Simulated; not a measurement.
# Na12Al4P8, PBE: a self-consistent calculation at fixed positions

Program: an electronic-structure code (development build), plane waves with its own PAW datasets. The cell is disordered. It was generated, and needn't be a real material.

## Input

Lengths are in Å, energies in eV and positions fractional. Keys for the starting density, mixing and convergence are left out.

```yaml
crystal:
  lattice:
    - [9.017911, 0.358574, -0.918593]
    - [1.100639, 8.459468, -0.100875]
    - [-0.810125, 0.249078, 7.353388]
  atoms:
    - { symbol: Na, position: [0.508623, 0.406442, 0.611974] }
    - { symbol: Na, position: [0.165544, 0.699862, 0.732554] }
    - { symbol: Na, position: [0.161305, 0.351244, 0.885169] }
    - { symbol: Na, position: [0.075599, 0.343424, 0.446623] }
    - { symbol: Al, position: [0.300175, 0.427847, 0.254931] }
    - { symbol: Al, position: [0.233378, 0.020593, 0.761786] }
    - { symbol: Al, position: [0.651348, 0.065119, 0.298657] }
    - { symbol: Al, position: [0.454153, 0.492779, 0.010306] }
    - { symbol: P, position: [0.33564, 0.684125, 0.412683] }
    - { symbol: P, position: [0.762639, 0.813882, 0.01809] }
    - { symbol: P, position: [0.014245, 0.191471, 0.109221] }
    - { symbol: P, position: [0.229544, 0.970318, 0.151156] }
    - { symbol: P, position: [0.143426, 0.915599, 0.432292] }
    - { symbol: P, position: [0.824202, 0.281471, 0.68749] }
    - { symbol: P, position: [0.914898, 0.09313, 0.472878] }
    - { symbol: P, position: [0.018187, 0.95738, 0.900224] }
    - { symbol: Na, position: [0.504865, 0.755772, 0.756823] }
    - { symbol: Na, position: [0.878295, 0.777364, 0.397732] }
    - { symbol: Na, position: [0.714757, 0.441607, 0.320514] }
    - { symbol: Na, position: [0.519971, 0.784075, 0.188636] }
    - { symbol: Na, position: [0.49801, 0.157442, 0.926362] }
    - { symbol: Na, position: [0.382704, 0.093411, 0.469465] }
    - { symbol: Na, position: [0.725761, 0.987753, 0.686665] }
    - { symbol: Na, position: [0.849789, 0.597163, 0.762538] }
kpoints:
  mp_grid: { grid: [2, 2, 3], shift: [0.5, 0.5, 0.0] }
magnetization:
  spin_polarized: false
scf:
  occupations: { method: fermi_dirac }
  lower_state_search: "off"
hamiltonian:
  pseudopotentials: { kind: paw }
  xc: pbe
basis:
  ecutwfc: 420
```

## Result

- Free energy: -26027.4034 eV per cell, -1084.4751 eV per atom (its zero depends on the PAW datasets)
- Energy extrapolated to zero smearing: -26027.2275 eV per cell
- Valence electrons: 160
- k-points at the start of the run: 6
- Spin: not polarised

Electrons near each atom are the smooth valence density's integral over a sphere (radii in Å: Na 1.40, Al 1.40, P 1.39). The spheres may overlap, only waves up to 11 Å⁻¹ are summed, and the values aren't ionic charges.

| Atom | Electrons |
|---|---|
| Na 1 | 8.37 |
| Na 2 | 8.37 |
| Na 3 | 8.38 |
| Na 4 | 8.34 |
| Al 5 | 1.92 |
| Al 6 | 1.98 |
| Al 7 | 1.86 |
| Al 8 | 1.88 |
| P 9 | 4.37 |
| P 10 | 4.20 |
| P 11 | 4.19 |
| P 12 | 4.40 |
| P 13 | 4.52 |
| P 14 | 4.26 |
| P 15 | 4.44 |
| P 16 | 4.32 |
| Na 17 | 8.38 |
| Na 18 | 8.38 |
| Na 19 | 8.29 |
| Na 20 | 8.42 |
| Na 21 | 8.35 |
| Na 22 | 8.40 |
| Na 23 | 8.45 |
| Na 24 | 8.32 |

Long-wave Fourier components of the smooth valence density, as the integral over the cell of the density times exp(-iG·r), in electrons:

| h k l | d, Å | Re | Im |
|---|---|---|---|
| 1 0 0 | 8.738 | -4.28 | 1.61 |
| 0 1 0 | 8.401 | 6.23 | 4.28 |
| 0 0 1 | 7.233 | -17.0 | 15.4 |
| 1 1 0 | 6.663 | -9.26 | -5.23 |
| 1 0 -1 | 6.263 | -4.12 | -4.22 |
| 0 1 1 | 5.605 | 1.74 | -2.20 |
| 1 -1 0 | 5.590 | 5.11 | 2.04 |
| 0 1 -1 | 5.365 | 4.99 | 5.59 |
| 1 1 -1 | 5.243 | 8.43 | 0.74 |
| 1 0 1 | 5.068 | -5.07 | -3.39 |
| 1 -1 -1 | 4.825 | 5.06 | 14.7 |
| 1 1 1 | 4.617 | -25.4 | -3.35 |
| 2 0 0 | 4.369 | 7.41 | -2.07 |
| 0 2 0 | 4.200 | -11.4 | 9.68 |

This state isn't known to be the ground state.
